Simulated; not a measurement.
# Ir2Y4In6, a composed functional: a self-consistent calculation at fixed positions

Program: an electronic-structure code (development build), plane waves with its own PAW datasets. The cell is a known structure type with other elements put in, then strained and with its atoms displaced. It was generated, and needn't be a real material.

## Input

Lengths are in Å, energies in eV and positions fractional. Keys for the starting density, mixing and convergence are left out.

```yaml
crystal:
  lattice:
    - [5.670317, -0.056983, 0.085406]
    - [-2.884508, 5.27203, -0.154262]
    - [0.130717, -0.197158, 9.004013]
  atoms:
    - { symbol: Ir, position: [0.009711, 0.998209, 0.998504] }
    - { symbol: Ir, position: [0.002945, 0.016427, 0.490117] }
    - { symbol: "Y", position: [0.674029, 0.34994, 0.55165] }
    - { symbol: "Y", position: [0.333009, 0.654174, 0.05713] }
    - { symbol: "Y", position: [0.657623, 0.340408, 0.952552] }
    - { symbol: "Y", position: [0.311903, 0.662289, 0.455786] }
    - { symbol: In, position: [0.327212, 0.161505, 0.247571] }
    - { symbol: In, position: [0.151844, 0.313777, 0.747905] }
    - { symbol: In, position: [0.841497, 0.165147, 0.255905] }
    - { symbol: In, position: [0.693598, 0.833374, 0.759431] }
    - { symbol: In, position: [0.841633, 0.679841, 0.251725] }
    - { symbol: In, position: [0.154305, 0.832827, 0.750321] }
kpoints:
  mp_grid: { grid: [4, 4, 2], shift: [0.5, 0.0, 0.5] }
magnetization:
  spin_polarized: false
scf:
  occupations: { method: fermi_dirac }
  lower_state_search: "off"
hamiltonian:
  pseudopotentials: { kind: paw }
  xc:
    exchange: { pbe: { weight: 1.0, kappa: 0.898, mu: 0.1562 } }
    correlation: pbesol
basis:
  ecutwfc: 420
```

## Result

- Free energy: -72309.2547 eV per cell, -6025.7712 eV per atom (its zero depends on the PAW datasets)
- Energy extrapolated to zero smearing: -72309.1341 eV per cell
- Valence electrons: 156
- k-points at the start of the run: 16
- Spin: not polarised

Electrons near each atom are the smooth valence density's integral over a sphere (radii in Å: Ir 1.40, Y 1.40, In 1.40). The spheres may overlap, only waves up to 11 Å⁻¹ are summed, and the values aren't ionic charges.

| Atom | Electrons |
|---|---|
| Ir 1 | 15.92 |
| Ir 2 | 15.91 |
| Y 3 | 8.86 |
| Y 4 | 8.85 |
| Y 5 | 8.86 |
| Y 6 | 8.86 |
| In 7 | 11.74 |
| In 8 | 11.68 |
| In 9 | 11.72 |
| In 10 | 11.74 |
| In 11 | 11.69 |
| In 12 | 11.74 |

Long-wave Fourier components of the smooth valence density, as its integral over the cell times exp(-iG·r), in electrons:

| h k l | d, Å | Re | Im |
|---|---|---|---|
| 0 0 1 | 8.995 | 0.04 | -0.99 |
| 0 1 0 | 5.239 | 23.0 | -1.04 |
| 1 -1 0 | 5.024 | 26.5 | -1.65 |
| 1 0 0 | 4.947 | 27.5 | -0.71 |
| 0 1 -1 | 4.614 | 9.03 | 2.38 |
| 0 0 2 | 4.497 | -8.58 | 2.18 |
| 1 -1 1 | 4.475 | -4.99 | -0.74 |
| 0 1 1 | 4.445 | -7.88 | 0.85 |
| 1 0 1 | 4.344 | 4.66 | 0.64 |
| 1 0 -1 | 4.325 | -8.64 | -0.99 |
| 1 -1 -1 | 4.303 | 8.87 | -2.88 |
| 0 1 -2 | 3.487 | 1.87 | -4.36 |
| 1 -1 2 | 3.431 | 1.78 | 2.33 |
| 0 1 2 | 3.343 | 1.23 | 2.13 |

This state isn't known to be the ground state.
